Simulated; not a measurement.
# SiHg4P3, r2SCAN: a self-consistent calculation at fixed positions

Program: an electronic-structure code (development build), plane waves with its own PAW datasets. The cell is a known structure type with other elements put in, at an estimated volume. It was generated, and needn't be a real material.

## Input

Lengths are in Å, energies in eV and positions fractional. Keys for the starting density, mixing and convergence are left out.

```yaml
crystal:
  lattice:
    - [4.31731, 0.0, 0.0]
    - [0.0, 4.31731, 0.0]
    - [0.0, 0.0, 7.915192]
  atoms:
    - { symbol: Si, position: [0.0, 0.0, 0.5] }
    - { symbol: Hg, position: [0.5, 0.0, 0.17411] }
    - { symbol: Hg, position: [0.0, 0.5, 0.17411] }
    - { symbol: Hg, position: [0.5, 0.0, 0.82589] }
    - { symbol: Hg, position: [0.0, 0.5, 0.82589] }
    - { symbol: P, position: [0.0, 0.0, 0.0] }
    - { symbol: P, position: [0.5, 0.5, 0.3508] }
    - { symbol: P, position: [0.5, 0.5, 0.6492] }
kpoints:
  mp_grid: { grid: [4, 4, 3], shift: [0.0, 0.0, 0.0] }
magnetization:
  spin_polarized: false
scf:
  occupations: { method: methfessel_paxton, width: 0.0701 }
  lower_state_search: "off"
hamiltonian:
  pseudopotentials: { kind: paw }
  xc: r2scan
basis:
  ecutwfc: 500
```

## Result

- Free energy: -58219.7336 eV per cell, -7277.4667 eV per atom (its zero depends on the PAW datasets)
- Energy extrapolated to zero smearing: -58219.7325 eV per cell
- Valence electrons: 99
- k-points at the start of the run: 12
- Spin: not polarised

Electrons near each atom are the smooth valence density's integral over a sphere (radii in Å: Si 1.40, Hg 1.40, P 1.39). The spheres may overlap, only waves up to 11 Å⁻¹ are summed, and the values aren't ionic charges.

| Atom | Electrons |
|---|---|
| Si 1 | 2.64 |
| Hg 2 | 18.88 |
| Hg 3 | 18.88 |
| Hg 4 | 18.88 |
| Hg 5 | 18.88 |
| P 6 | 4.97 |
| P 7 | 4.62 |
| P 8 | 4.62 |

Long-wave Fourier components of the smooth valence density, as its integral over the cell times exp(-iG·r), in electrons:

| h k l | d, Å | Re | Im |
|---|---|---|---|
| 0 0 1 | 7.915 | 29.9 | 0.00 |
| 0 1 0 | 4.317 | -0.95 | 0.00 |
| 1 0 0 | 4.317 | -0.95 | 0.00 |
| 0 0 2 | 3.958 | -31.9 | 0.00 |
| 0 1 1 | 3.790 | 4.08 | 0.00 |
| 0 1 -1 | 3.790 | 4.08 | 0.00 |
| 1 0 1 | 3.790 | 4.08 | 0.00 |
| 1 0 -1 | 3.790 | 4.08 | 0.00 |
| 1 1 0 | 3.053 | -44.3 | 0.00 |
| 1 -1 0 | 3.053 | -44.3 | 0.00 |
| 0 1 2 | 2.917 | 3.51 | 0.00 |
| 0 1 -2 | 2.917 | 3.51 | 0.00 |
| 1 0 2 | 2.917 | 3.51 | 0.00 |
| 1 0 -2 | 2.917 | 3.51 | 0.00 |

This state isn't known to be the ground state.
